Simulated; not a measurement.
# La2O2I2, RPBE: a self-consistent calculation at fixed positions

Program: an electronic-structure code (development build), plane waves with its own PAW datasets. The cell is a known structure type with other elements put in, at an estimated volume. It was generated, and needn't be a real material.

## Input

Lengths are in Å, energies in eV and positions fractional. Keys for the starting density, mixing and convergence are left out.

```yaml
crystal:
  lattice:
    - [4.396019, 0.0, 0.0]
    - [0.0, 4.396019, 0.0]
    - [0.0, 0.0, 7.420061]
  atoms:
    - { symbol: La, position: [0.0, 0.5, 0.18] }
    - { symbol: La, position: [0.5, 0.0, 0.82] }
    - { symbol: O, position: [0.0, 0.0, 0.0] }
    - { symbol: O, position: [0.5, 0.5, 0.0] }
    - { symbol: I, position: [0.0, 0.5, 0.64] }
    - { symbol: I, position: [0.5, 0.0, 0.36] }
kpoints:
  mp_grid: { grid: [4, 4, 3], shift: [0.5, 0.5, 0.5] }
magnetization:
  spin_polarized: false
scf:
  occupations: { method: fermi_dirac }
  lower_state_search: "off"
hamiltonian:
  pseudopotentials: { kind: paw }
  xc: rpbe
basis:
  ecutwfc: 420
```

## Result

- Free energy: -28712.0265 eV per cell, -4785.3378 eV per atom (its zero depends on the PAW datasets)
- Energy extrapolated to zero smearing: -28712.0265 eV per cell
- Valence electrons: 68
- k-points at the start of the run: 6
- Spin: not polarised

Electrons near each atom are the smooth valence density's integral over a sphere (radii in Å: La 1.40, O 0.95, I 1.40). The spheres may overlap, only waves up to 11 Å⁻¹ are summed, and the values aren't ionic charges.

| Atom | Electrons |
|---|---|
| La 1 | 8.12 |
| La 2 | 8.12 |
| O 3 | 5.59 |
| O 4 | 5.59 |
| I 5 | 15.21 |
| I 6 | 15.21 |

Long-wave Fourier components of the smooth valence density, as its integral over the cell times exp(-iG·r), in electrons:

| h k l | d, Å | Re | Im |
|---|---|---|---|
| 0 0 1 | 7.420 | -0.28 | 0.00 |
| 0 1 1 | 3.782 | 0.00 | -8.53 |
| 0 1 -1 | 3.782 | 0.00 | 8.53 |
| 1 0 1 | 3.782 | 0.00 | 8.53 |
| 1 0 -1 | 3.782 | 0.00 | -8.53 |
| 0 0 2 | 3.710 | -1.07 | 0.00 |
| 1 1 0 | 3.108 | -20.1 | 0.00 |
| 1 -1 0 | 3.108 | -20.1 | 0.00 |
| 1 1 1 | 2.867 | 18.2 | 0.00 |
| 1 1 -1 | 2.867 | 18.2 | 0.00 |
| 1 -1 1 | 2.867 | 18.2 | 0.00 |
| 1 -1 -1 | 2.867 | 18.2 | 0.00 |
| 0 1 2 | 2.835 | 0.00 | 24.6 |
| 0 1 -2 | 2.835 | 0.00 | -24.6 |

This state isn't known to be the ground state.
